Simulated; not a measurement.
# W2YCuO8, r2SCAN: a self-consistent calculation at fixed positions

Program: an electronic-structure code (development build), plane waves with its own PAW datasets. The cell is disordered. It was generated, and needn't be a real material.

## Input

Lengths are in Å, energies in eV and positions fractional. Keys for the starting density, mixing and convergence are left out.

```yaml
crystal:
  lattice:
    - [6.822724, -1.000795, 0.995223]
    - [-0.844722, 4.971856, 0.020808]
    - [0.192941, 0.15355, 5.164162]
  atoms:
    - { symbol: W, position: [0.852712, 0.313805, 0.482749] }
    - { symbol: W, position: [0.453161, 0.575333, 0.047218] }
    - { symbol: "Y", position: [0.167574, 0.824829, 0.725955] }
    - { symbol: Cu, position: [0.840136, 0.81976, 0.215044] }
    - { symbol: O, position: [0.971909, 0.194574, 0.886075] }
    - { symbol: O, position: [0.534632, 0.199825, 0.291838] }
    - { symbol: O, position: [0.545348, 0.87616, 0.456837] }
    - { symbol: O, position: [0.521622, 0.505795, 0.531385] }
    - { symbol: O, position: [0.795043, 0.388413, 0.018394] }
    - { symbol: O, position: [0.776408, 0.774544, 0.684949] }
    - { symbol: O, position: [0.513884, 0.211662, 0.764907] }
    - { symbol: O, position: [0.20129, 0.266224, 0.410946] }
kpoints:
  mp_grid: { grid: [3, 4, 4], shift: [0.0, 0.5, 0.5] }
magnetization:
  spin_polarized: false
scf:
  occupations: { method: fermi_dirac }
  lower_state_search: "off"
hamiltonian:
  pseudopotentials: { kind: paw }
  xc: r2scan
basis:
  ecutwfc: 500
```

## Result

- Free energy: -35804.9616 eV per cell, -2983.7468 eV per atom (its zero depends on the PAW datasets)
- Energy extrapolated to zero smearing: -35804.7497 eV per cell
- Valence electrons: 106
- k-points at the start of the run: 24
- Spin: not polarised

Electrons near each atom are the smooth valence density's integral over a sphere (radii in Å: W 1.40, Y 1.40, Cu 1.40, O 0.95). The spheres may overlap, only waves up to 11 Å⁻¹ are summed, and the values aren't ionic charges.

| Atom | Electrons |
|---|---|
| W 1 | 11.57 |
| W 2 | 11.60 |
| Y 3 | 8.53 |
| Cu 4 | 18.19 |
| O 5 | 5.40 |
| O 6 | 5.36 |
| O 7 | 5.41 |
| O 8 | 5.34 |
| O 9 | 5.34 |
| O 10 | 5.41 |
| O 11 | 5.43 |
| O 12 | 5.42 |

Long-wave Fourier components of the smooth valence density, as the integral over the cell of the density times exp(-iG·r), in electrons:

| h k l | d, Å | Re | Im |
|---|---|---|---|
| 1 0 0 | 6.511 | -2.53 | 23.9 |
| 0 0 1 | 5.072 | -6.51 | -8.27 |
| 0 1 0 | 4.785 | -3.19 | 2.40 |
| 1 -1 0 | 4.610 | 15.0 | 0.03 |
| 1 0 1 | 4.436 | 13.9 | -0.88 |
| 1 0 -1 | 3.673 | -10.7 | -0.09 |
| 0 1 1 | 3.640 | 1.19 | 6.07 |
| 1 -1 1 | 3.506 | 11.0 | -13.4 |
| 1 1 0 | 3.381 | 3.69 | 3.41 |
| 0 1 -1 | 3.340 | -9.33 | 7.18 |
| 1 -1 -1 | 3.324 | 2.20 | 13.6 |
| 2 0 0 | 3.256 | 4.20 | 17.1 |
| 2 -1 0 | 3.201 | 1.34 | 5.83 |
| 1 1 1 | 3.048 | 19.7 | 14.6 |

This state isn't known to be the ground state.
